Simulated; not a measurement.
# CaBa7I8F8, r2SCAN: a self-consistent calculation at fixed positions

Program: an electronic-structure code (development build), plane waves with its own PAW datasets. The cell is a crystal's, with a point defect. It was generated, and needn't be a real material.

## Input

Lengths are in Å, energies in eV and positions fractional. Keys for the starting density, mixing and convergence are left out.

```yaml
crystal:
  lattice:
    - [9.362794, 4.864751, -0.075932]
    - [0.051347, 9.626808, -0.017631]
    - [-0.057411, -0.015081, 8.041081]
  atoms:
    - { symbol: Ca, position: [0.123441, 0.046658, 0.188942] }
    - { symbol: Ba, position: [0.128534, 0.559909, 0.163688] }
    - { symbol: Ba, position: [0.609153, 0.310233, 0.178385] }
    - { symbol: Ba, position: [0.636924, 0.798408, 0.160415] }
    - { symbol: Ba, position: [0.382114, 0.186202, 0.845906] }
    - { symbol: Ba, position: [0.370783, 0.671118, 0.831515] }
    - { symbol: Ba, position: [0.876678, 0.427594, 0.831756] }
    - { symbol: Ba, position: [0.867513, 0.926538, 0.83601] }
    - { symbol: I, position: [0.114113, 0.07839, 0.635175] }
    - { symbol: I, position: [0.111789, 0.559023, 0.644454] }
    - { symbol: I, position: [0.636443, 0.311378, 0.649085] }
    - { symbol: I, position: [0.630872, 0.808996, 0.640492] }
    - { symbol: I, position: [0.378475, 0.181863, 0.351833] }
    - { symbol: I, position: [0.381741, 0.668543, 0.348768] }
    - { symbol: I, position: [0.8863, 0.431294, 0.34428] }
    - { symbol: I, position: [0.894153, 0.926815, 0.340789] }
    - { symbol: F, position: [0.37647, 0.427418, 0.994108] }
    - { symbol: F, position: [0.375452, 0.920305, 0.988487] }
    - { symbol: F, position: [0.874652, 0.177939, 0.979121] }
    - { symbol: F, position: [0.87166, 0.690093, 0.998905] }
    - { symbol: F, position: [0.119724, 0.319668, 0.985612] }
    - { symbol: F, position: [0.140211, 0.795725, 0.006489] }
    - { symbol: F, position: [0.622682, 0.048152, 0.995849] }
    - { symbol: F, position: [0.634213, 0.555899, 0.00014] }
kpoints:
  mp_grid: { grid: [2, 2, 3], shift: [0.0, 0.0, 0.5] }
magnetization:
  spin_polarized: false
scf:
  occupations: { method: fermi_dirac }
  lower_state_search: "off"
hamiltonian:
  pseudopotentials: { kind: paw }
  xc: r2scan
basis:
  ecutwfc: 500
```

## Result

- Free energy: -110326.3172 eV per cell, -4596.9299 eV per atom (its zero depends on the PAW datasets)
- Energy extrapolated to zero smearing: -110326.3172 eV per cell
- Valence electrons: 272
- k-points at the start of the run: 8
- Spin: not polarised

Electrons near each atom are the smooth valence density's integral over a sphere (radii in Å: Ca 1.40, Ba 1.40, I 1.40, F 0.96). The spheres may overlap, only waves up to 11 Å⁻¹ are summed, and the values aren't ionic charges.

| Atom | Electrons |
|---|---|
| Ca 1 | 8.12 |
| Ba 2 | 7.31 |
| Ba 3 | 7.29 |
| Ba 4 | 7.31 |
| Ba 5 | 7.31 |
| Ba 6 | 7.30 |
| Ba 7 | 7.32 |
| Ba 8 | 7.31 |
| I 9 | 15.14 |
| I 10 | 15.15 |
| I 11 | 15.15 |
| I 12 | 15.14 |
| I 13 | 15.14 |
| I 14 | 15.15 |
| I 15 | 15.14 |
| I 16 | 15.14 |
| F 17 | 6.74 |
| F 18 | 6.70 |
| F 19 | 6.70 |
| F 20 | 6.73 |
| F 21 | 6.71 |
| F 22 | 6.72 |
| F 23 | 6.73 |
| F 24 | 6.72 |

Long-wave Fourier components of the smooth valence density, as its integral over the cell times exp(-iG·r), in electrons:

| h k l | d, Å | Re | Im |
|---|---|---|---|
| 1 0 0 | 9.336 | 3.83 | 1.34 |
| 1 1 0 | 8.594 | -0.74 | 1.34 |
| 0 1 0 | 8.519 | -3.58 | -0.25 |
| 0 0 1 | 8.040 | 12.0 | -1.72 |
| 1 0 -1 | 6.136 | 1.65 | 0.80 |
| 1 0 1 | 6.050 | -7.53 | 0.20 |
| 1 1 -1 | 5.900 | -1.22 | 6.25 |
| 0 1 1 | 5.857 | 2.46 | 1.36 |
| 1 1 1 | 5.843 | 0.69 | 0.33 |
| 0 1 -1 | 5.838 | -3.22 | 4.67 |
| 2 1 0 | 5.253 | 0.27 | -4.51 |
| 1 -1 0 | 5.201 | 2.85 | 1.01 |
| 1 2 0 | 4.813 | -3.38 | -1.22 |
| 2 0 0 | 4.668 | 6.44 | -1.03 |

This state isn't known to be the ground state.
